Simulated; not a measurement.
# Al2LuGe2NiI2, r2SCAN: a self-consistent calculation at fixed positions

Program: an electronic-structure code (development build), plane waves with its own PAW datasets. The cell is a stack of two films. It was generated, and needn't be a real material.

## Input

Lengths are in Å, energies in eV and positions fractional. Keys for the starting density, mixing and convergence are left out.

```yaml
crystal:
  lattice:
    - [4.286038, 0.129726, 0.030844]
    - [0.218055, 7.224325, 0.121025]
    - [0.05428, 0.126707, 6.941619]
  atoms:
    - { symbol: Al, position: [0.087543, 0.269153, 0.0727], spin: 0.0 }
    - { symbol: Al, position: [0.526045, 0.98655, 0.287473], spin: 0.0 }
    - { symbol: Lu, position: [0.030566, 0.6398, 0.391685], spin: 0.0 }
    - { symbol: Ge, position: [0.061725, 0.854117, 0.116347], spin: 0.0 }
    - { symbol: Ge, position: [0.557753, 0.378445, 0.273173], spin: 0.0 }
    - { symbol: Ni, position: [0.779129, 0.304497, 0.650344], spin: 2.0 }
    - { symbol: I, position: [0.335894, 0.130224, 0.842965], spin: 0.0 }
    - { symbol: I, position: [0.774432, 0.611294, 0.834113], spin: 0.0 }
kpoints:
  mp_grid: { grid: [4, 3, 3], shift: [0.5, 0.5, 0.0] }
magnetization:
  spin_polarized: true
scf:
  occupations: { method: fermi_dirac }
hamiltonian:
  pseudopotentials: { kind: paw }
  xc: r2scan
basis:
  ecutwfc: 500
```

## Result

- Free energy: -45328.1387 eV per cell, -5666.0173 eV per atom (its zero depends on the PAW datasets)
- Energy extrapolated to zero smearing: -45328.0757 eV per cell
- Valence electrons: 111
- k-points at the start of the run: 18
- Spin: collinear
- Total spin moment of the cell: about 0.9 μB

Electrons near each atom are the smooth valence density's integral over a sphere (radii in Å: Al 1.40, Lu 1.40, Ge 1.40, Ni 1.38, I 1.40). The spheres may overlap, only waves up to 11 Å⁻¹ are summed, and the values aren't ionic charges. The spin moments are the program's own, from other spheres that don't overlap.

| Atom | Electrons | Spin moment, μB |
|---|---|---|
| Al 1 | 2.38 | 0.00 |
| Al 2 | 1.84 | -0.01 |
| Lu 3 | 22.85 | 0.01 |
| Ge 4 | 13.09 | 0.04 |
| Ge 5 | 12.90 | 0.02 |
| Ni 6 | 17.25 | 0.73 |
| I 7 | 15.34 | 0.02 |
| I 8 | 15.12 | 0.02 |

Long-wave Fourier components of the smooth valence density, as its integral over the cell times exp(-iG·r), in electrons:

| h k l | d, Å | Re | Im |
|---|---|---|---|
| 0 1 0 | 7.211 | -21.2 | -0.36 |
| 0 0 1 | 6.938 | -2.51 | 0.55 |
| 0 1 1 | 5.088 | 40.7 | 7.11 |
| 0 1 -1 | 4.916 | -1.16 | -2.90 |
| 1 0 0 | 4.280 | 17.7 | 12.4 |
| 1 1 0 | 3.781 | 0.92 | 8.02 |
| 1 0 1 | 3.665 | -23.4 | -18.8 |
| 1 0 -1 | 3.621 | 5.96 | -0.25 |
| 0 2 0 | 3.606 | -15.9 | -10.8 |
| 1 -1 0 | 3.587 | -12.8 | -54.2 |
| 0 0 2 | 3.469 | -20.1 | 16.9 |
| 1 1 1 | 3.363 | 25.8 | -25.6 |
| 1 1 -1 | 3.279 | -36.4 | 4.86 |
| 0 2 1 | 3.245 | 23.3 | -1.78 |

This state isn't known to be the ground state.
